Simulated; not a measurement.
# Te2OsSc6, a composed functional: a self-consistent calculation at fixed positions

Program: an electronic-structure code (development build), plane waves with its own PAW datasets. The cell is strained, with displaced atoms. It was generated, and needn't be a real material.

## Input

Lengths are in Å, energies in eV and positions fractional. Keys for the starting density, mixing and convergence are left out.

```yaml
crystal:
  lattice:
    - [7.565897, 0.082902, -0.027861]
    - [-3.711153, 6.639658, 0.094424]
    - [-0.014115, 0.047088, 3.919022]
  atoms:
    - { symbol: Te, position: [0.336607, 0.658017, 0.994189] }
    - { symbol: Te, position: [0.66983, 0.331068, 0.994049] }
    - { symbol: Os, position: [0.002475, 0.997359, 0.500168] }
    - { symbol: Sc, position: [0.61661, 0.99993, 0.491699] }
    - { symbol: Sc, position: [0.390427, 0.386709, 0.50241] }
    - { symbol: Sc, position: [0.003839, 0.614914, 0.489452] }
    - { symbol: Sc, position: [0.236199, 0.999404, 0.993939] }
    - { symbol: Sc, position: [0.770048, 0.770139, 0.009163] }
    - { symbol: Sc, position: [0.993333, 0.233903, 0.003391] }
kpoints:
  mp_grid: { grid: [3, 3, 5], shift: [0.0, 0.5, 0.0] }
magnetization:
  spin_polarized: false
scf:
  occupations: { method: fermi_dirac, width: 0.012 }
  lower_state_search: "off"
hamiltonian:
  pseudopotentials: { kind: paw }
  xc:
    exchange: { pbe: { weight: 1.0, kappa: 0.65, mu: 0.2367 } }
    correlation: lyp
basis:
  ecutwfc: 420
```

## Result

- Free energy: -38204.0015 eV per cell, -4244.8891 eV per atom (its zero depends on the PAW datasets)
- Energy extrapolated to zero smearing: -38203.9982 eV per cell
- Valence electrons: 114
- k-points at the start of the run: 23
- Spin: not polarised

Electrons near each atom are the smooth valence density's integral over a sphere (radii in Å: Te 1.40, Os 1.40, Sc 1.40). The spheres may overlap, only waves up to 11 Å⁻¹ are summed, and the values aren't ionic charges.

| Atom | Electrons |
|---|---|
| Te 1 | 14.32 |
| Te 2 | 14.33 |
| Os 3 | 15.02 |
| Sc 4 | 9.55 |
| Sc 5 | 9.54 |
| Sc 6 | 9.54 |
| Sc 7 | 9.76 |
| Sc 8 | 9.77 |
| Sc 9 | 9.75 |

Long-wave Fourier components of the smooth valence density, as its integral over the cell times exp(-iG·r), in electrons:

| h k l | d, Å | Re | Im |
|---|---|---|---|
| 0 1 0 | 6.678 | 6.67 | -0.18 |
| 1 0 0 | 6.645 | 6.91 | 0.52 |
| 1 -1 0 | 6.521 | 6.80 | 0.34 |
| 0 0 1 | 3.918 | 11.3 | -0.26 |
| 1 1 0 | 3.874 | 18.4 | 4.90 |
| 1 -2 0 | 3.801 | 17.5 | 1.19 |
| 2 -1 0 | 3.782 | 16.1 | -5.28 |
| 0 1 1 | 3.416 | -8.28 | -0.89 |
| 1 -1 -1 | 3.386 | -9.09 | 0.90 |
| 1 0 1 | 3.383 | -7.60 | -0.24 |
| 1 0 -1 | 3.367 | -9.47 | 1.40 |
| 0 1 -1 | 3.344 | -9.41 | -0.29 |
| 0 2 0 | 3.339 | 2.65 | 0.06 |
| 1 -1 1 | 3.332 | -8.27 | 0.86 |

This state isn't known to be the ground state.
